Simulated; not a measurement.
# Cl7Cs2, r2SCAN: a self-consistent calculation at fixed positions

Program: an electronic-structure code (development build), plane waves with its own PAW datasets. The cell is a known structure type with other elements put in, then strained and with its atoms displaced. It was generated, and needn't be a real material.

## Input

Lengths are in Å, energies in eV and positions fractional. Keys for the starting density, mixing and convergence are left out.

```yaml
crystal:
  lattice:
    - [-0.001495, 5.17007, 5.169752]
    - [5.169461, -0.000936, 5.169193]
    - [5.169259, 5.169309, -0.000734]
  atoms:
    - { symbol: Cl, position: [0.991963, 0.01575, 0.010155] }
    - { symbol: Cs, position: [0.244835, 0.262118, 0.245712] }
    - { symbol: Cs, position: [0.688041, 0.806479, 0.752074] }
    - { symbol: Cl, position: [0.74662, 0.230363, 0.251883] }
    - { symbol: Cl, position: [0.189868, 0.765593, 0.27044] }
    - { symbol: Cl, position: [0.24296, 0.786406, 0.740685] }
    - { symbol: Cl, position: [0.720501, 0.203252, 0.802282] }
    - { symbol: Cl, position: [0.245565, 0.268968, 0.732077] }
    - { symbol: Cl, position: [0.745964, 0.746052, 0.254277] }
kpoints:
  mp_grid: { grid: [3, 3, 3], shift: [0.0, 0.0, 0.0] }
magnetization:
  spin_polarized: false
scf:
  occupations: { method: fermi_dirac, width: 0.0459 }
  lower_state_search: "off"
hamiltonian:
  pseudopotentials: { kind: paw }
  xc: r2scan
basis:
  ecutwfc: 500
```

## Result

- Free energy: -18963.6828 eV per cell, -2107.0759 eV per atom (its zero depends on the PAW datasets)
- Energy extrapolated to zero smearing: -18963.6655 eV per cell
- Valence electrons: 67
- k-points at the start of the run: 14
- Spin: not polarised

Electrons near each atom are the smooth valence density's integral over a sphere (radii in Å: Cl 1.28, Cs 1.40). The spheres may overlap, only waves up to 11 Å⁻¹ are summed, and the values aren't ionic charges.

| Atom | Electrons |
|---|---|
| Cl 1 | 5.90 |
| Cs 2 | 6.68 |
| Cs 3 | 6.70 |
| Cl 4 | 6.07 |
| Cl 5 | 6.06 |
| Cl 6 | 6.06 |
| Cl 7 | 6.08 |
| Cl 8 | 6.08 |
| Cl 9 | 6.07 |

Long-wave Fourier components of the smooth valence density, as its integral over the cell times exp(-iG·r), in electrons:

| h k l | d, Å | Re | Im |
|---|---|---|---|
| 1 0 0 | 5.971 | 4.58 | 0.15 |
| 0 1 0 | 5.970 | 10.9 | -0.72 |
| 0 0 1 | 5.970 | 5.78 | -0.58 |
| 1 1 1 | 5.969 | 7.35 | -0.48 |
| 1 0 1 | 5.170 | 5.10 | -1.79 |
| 0 1 1 | 5.170 | 4.83 | 0.42 |
| 1 1 0 | 5.170 | 3.30 | 3.89 |
| 1 -1 0 | 3.656 | 3.14 | 2.25 |
| 1 0 -1 | 3.656 | 1.99 | 6.41 |
| 0 1 -1 | 3.656 | 3.91 | -4.51 |
| 2 1 1 | 3.656 | 3.87 | -2.33 |
| 1 2 1 | 3.655 | 3.16 | 0.12 |
| 1 1 2 | 3.655 | 3.62 | 0.37 |
| 1 -1 -1 | 3.118 | 5.44 | 2.11 |

This state isn't known to be the ground state.
